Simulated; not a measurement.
# RbF3V, a composed functional: a self-consistent calculation at fixed positions

Program: an electronic-structure code (development build), plane waves with its own PAW datasets. The cell matches entry 4344528 of the Crystallography Open Database, at 0.994 times its volume per atom.

## Input

Lengths are in Å, energies in eV and positions fractional. Keys for the starting density, mixing and convergence are left out.

```yaml
crystal:
  lattice:
    - [4.173291, 0.0, 0.0]
    - [0.0, 4.173291, 0.0]
    - [0.0, 0.0, 4.173291]
  atoms:
    - { symbol: Rb, position: [0.0, 0.0, 0.0] }
    - { symbol: F, position: [0.5, 0.5, 0.0] }
    - { symbol: F, position: [0.0, 0.5, 0.5] }
    - { symbol: F, position: [0.5, 0.0, 0.5] }
    - { symbol: V, position: [0.5, 0.5, 0.5] }
kpoints:
  mp_grid: { grid: [4, 4, 4], shift: [0.5, 0.5, 0.5] }
magnetization:
  spin_polarized: false
scf:
  occupations: { method: fermi_dirac }
  lower_state_search: "off"
hamiltonian:
  pseudopotentials: { kind: paw }
  xc:
    exchange: { pbe: { weight: 1.0, kappa: 1.296, mu: 0.1767 } }
    correlation: { pbe: { weight: 1.0, beta: 0.0453 } }
basis:
  ecutwfc: 420
```

## Result

- Free energy: -8582.7485 eV per cell, -1716.5497 eV per atom (its zero depends on the PAW datasets)
- Energy extrapolated to zero smearing: -8582.6267 eV per cell
- Valence electrons: 43
- k-points at the start of the run: 4
- Spin: not polarised

Electrons near each atom are the smooth valence density's integral over a sphere (radii in Å: Rb 1.40, F 0.96, V 1.40). The spheres may overlap, only waves up to 11 Å⁻¹ are summed, and the values aren't ionic charges.

| Atom | Electrons |
|---|---|
| Rb 1 | 7.50 |
| F 2 | 6.72 |
| F 3 | 6.72 |
| F 4 | 6.72 |
| V 5 | 12.28 |

Long-wave Fourier components of the smooth valence density, as its integral over the cell times exp(-iG·r), in electrons:

| h k l | d, Å | Re | Im |
|---|---|---|---|
| 0 0 1 | 4.173 | -10.4 | 0.00 |
| 0 1 0 | 4.173 | -10.4 | 0.00 |
| 1 0 0 | 4.173 | -10.4 | 0.00 |
| 0 1 1 | 2.951 | 6.91 | 0.00 |
| 0 1 -1 | 2.951 | 6.91 | 0.00 |
| 1 0 1 | 2.951 | 6.91 | 0.00 |
| 1 0 -1 | 2.951 | 6.91 | 0.00 |
| 1 1 0 | 2.951 | 6.91 | 0.00 |
| 1 -1 0 | 2.951 | 6.91 | 0.00 |
| 1 1 1 | 2.409 | 10.1 | 0.00 |
| 1 1 -1 | 2.409 | 10.1 | 0.00 |
| 1 -1 1 | 2.409 | 10.1 | 0.00 |
| 1 -1 -1 | 2.409 | 10.1 | 0.00 |
| 0 0 2 | 2.087 | 20.7 | 0.00 |

This state isn't known to be the ground state.
